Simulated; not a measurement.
# Ba2Mn2As2F2, PBEsol +U: a self-consistent calculation at fixed positions

Program: an electronic-structure code (development build), plane waves with its own PAW datasets. The cell is a slab in vacuum. It was generated, and needn't be a real material.

## Input

Lengths are in Å, energies in eV and positions fractional. Keys for the starting density, mixing and convergence are left out.

```yaml
crystal:
  lattice:
    - [9.546752, 0.0, 0.0]
    - [-0.168087, -4.362581, 0.0]
    - [0.0, 0.0, 19.31271809]
  atoms:
    - { symbol: Ba, position: [0.335972, 0.26663, 0.44362104] }
    - { symbol: Ba, position: [0.649933, 0.715476, 0.55987552] }
    - { symbol: Mn, position: [0.003909, 0.717728, 0.44031647], spin: 4.5 }
    - { symbol: Mn, position: [0.997172, 0.171258, 0.55057284], spin: 4.5 }
    - { symbol: As, position: [0.141616, 0.669563, 0.55065767] }
    - { symbol: As, position: [0.855522, 0.233431, 0.4515728] }
    - { symbol: F, position: [0.478553, 0.716863, 0.44012448] }
    - { symbol: F, position: [0.523959, 0.228153, 0.54821608] }
kpoints:
  mp_grid: { grid: [2, 4, 1], shift: [0.5, 0.5, 0.0] }
magnetization:
  spin_polarized: true
scf:
  occupations: { method: fermi_dirac }
hamiltonian:
  pseudopotentials: { kind: paw }
  xc: pbesol
  hubbard:
    projectors: all-electron-ortho-atomic
    sites: [{ species: Mn, l: d, u_eff: 4.63 }]
efield:
  axis: 3
  dipole_correction: true
basis:
  ecutwfc: 420
```

## Result

- Free energy: -30690.7801 eV per cell, -3836.3475 eV per atom (its zero depends on the PAW datasets)
- Energy extrapolated to zero smearing: -30690.7432 eV per cell
- Valence electrons: 94
- k-points at the start of the run: 4
- Spin: collinear
- Total spin moment of the cell: about 10.0 μB

Electrons near each atom are the smooth valence density's integral over a sphere (radii in Å: Ba 1.40, Mn 1.40, As 1.40, F 0.96). The spheres may overlap, only waves up to 11 Å⁻¹ are summed, and the values aren't ionic charges. The spin moments are the program's own, from other spheres that don't overlap.

| Atom | Electrons | Spin moment, μB |
|---|---|---|
| Ba 1 | 7.36 | 0.01 |
| Ba 2 | 7.34 | 0.01 |
| Mn 3 | 13.94 | 4.36 |
| Mn 4 | 14.06 | 4.18 |
| As 5 | 14.10 | -0.10 |
| As 6 | 14.14 | -0.10 |
| F 7 | 6.68 | 0.00 |
| F 8 | 6.69 | 0.00 |

Long-wave Fourier components of the smooth valence density, as the integral over the cell of the density times exp(-iG·r), in electrons:

| h k l | d, Å | Re | Im |
|---|---|---|---|
| 0 0 1 | 19.313 | -87.4 | -0.90 |
| 0 0 2 | 9.656 | 69.4 | 1.45 |
| 1 0 0 | 9.540 | 23.4 | -0.27 |
| 1 0 1 | 8.553 | -20.8 | -0.15 |
| 1 0 -1 | 8.553 | -23.3 | 0.58 |
| 1 0 2 | 6.786 | 15.4 | 0.51 |
| 1 0 -2 | 6.786 | 21.0 | -0.62 |
| 0 0 3 | 6.438 | -44.1 | -1.40 |
| 1 0 3 | 5.336 | -8.01 | -0.69 |
| 1 0 -3 | 5.336 | -17.2 | 0.35 |
| 0 0 4 | 4.828 | 17.1 | 0.65 |
| 2 0 0 | 4.770 | 27.0 | -0.88 |
| 2 0 1 | 4.631 | -13.1 | 0.03 |
| 2 0 -1 | 4.631 | -37.4 | 1.48 |

This state isn't known to be the ground state.
